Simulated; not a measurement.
# C2Rh4B4Tb2, PBE: a self-consistent calculation at fixed positions

Program: an electronic-structure code (development build), plane waves with its own PAW datasets. The cell is disordered. It was generated, and needn't be a real material.

## Input

Lengths are in Å, energies in eV and positions fractional. Keys for the starting density, mixing and convergence are left out.

```yaml
crystal:
  lattice:
    - [5.776744, 0.830671, -0.355659]
    - [-0.56444, 4.889064, 0.565207]
    - [-0.746343, -0.37446, 5.378115]
  atoms:
    - { symbol: C, position: [0.972643, 0.565608, 0.263872] }
    - { symbol: C, position: [0.043105, 0.401849, 0.765521] }
    - { symbol: Rh, position: [0.501812, 0.180447, 0.497735] }
    - { symbol: Rh, position: [0.632617, 0.669923, 0.049076] }
    - { symbol: Rh, position: [0.771408, 0.712385, 0.514626] }
    - { symbol: Rh, position: [0.266388, 0.448313, 0.118845] }
    - { symbol: B, position: [0.47654, 0.280555, 0.877603] }
    - { symbol: B, position: [0.806857, 0.297277, 0.356708] }
    - { symbol: B, position: [0.760944, 0.375189, 0.825969] }
    - { symbol: B, position: [0.440997, 0.026223, 0.122593] }
    - { symbol: Tb, position: [0.023144, 0.946447, 0.947149] }
    - { symbol: Tb, position: [0.305868, 0.681613, 0.585824] }
kpoints:
  mp_grid: { grid: [3, 4, 4], shift: [0.0, 0.5, 0.0] }
magnetization:
  spin_polarized: false
scf:
  occupations: { method: fermi_dirac }
  lower_state_search: "off"
hamiltonian:
  pseudopotentials: { kind: paw }
  xc: pbe
basis:
  ecutwfc: 420
```

## Result

- Free energy: -46610.6885 eV per cell, -3884.2240 eV per atom (its zero depends on the PAW datasets)
- Energy extrapolated to zero smearing: -46609.9240 eV per cell
- Valence electrons: 126
- k-points at the start of the run: 24
- Spin: not polarised

Electrons near each atom are the smooth valence density's integral over a sphere (radii in Å: C 1.06, Rh 1.40, B 1.15, Tb 1.40). The spheres may overlap, only waves up to 11 Å⁻¹ are summed, and the values aren't ionic charges.

| Atom | Electrons |
|---|---|
| C 1 | 3.82 |
| C 2 | 3.70 |
| Rh 3 | 16.60 |
| Rh 4 | 16.72 |
| Rh 5 | 16.48 |
| Rh 6 | 16.75 |
| B 7 | 3.04 |
| B 8 | 2.61 |
| B 9 | 3.01 |
| B 10 | 2.87 |
| Tb 11 | 17.11 |
| Tb 12 | 17.20 |

Long-wave Fourier components of the smooth valence density, as its integral over the cell times exp(-iG·r), in electrons:

| h k l | d, Å | Re | Im |
|---|---|---|---|
| 1 0 0 | 5.719 | -10.8 | -3.44 |
| 0 0 1 | 5.315 | -0.09 | 0.44 |
| 0 1 0 | 4.942 | -15.6 | 21.1 |
| 1 0 -1 | 4.370 | 15.7 | -10.8 |
| 1 1 0 | 3.804 | -2.25 | 13.0 |
| 0 1 1 | 3.745 | -3.89 | 7.99 |
| 1 -1 0 | 3.678 | 17.6 | -1.16 |
| 1 0 1 | 3.545 | 16.2 | 0.53 |
| 0 1 -1 | 3.505 | 5.50 | -9.28 |
| 1 -1 -1 | 3.321 | 22.9 | 14.4 |
| 1 1 -1 | 3.229 | 6.48 | -22.4 |
| 1 1 1 | 2.973 | 13.1 | 3.64 |
| 2 0 0 | 2.860 | -4.43 | 0.08 |
| 1 -1 1 | 2.795 | 26.1 | 4.57 |

This state isn't known to be the ground state.
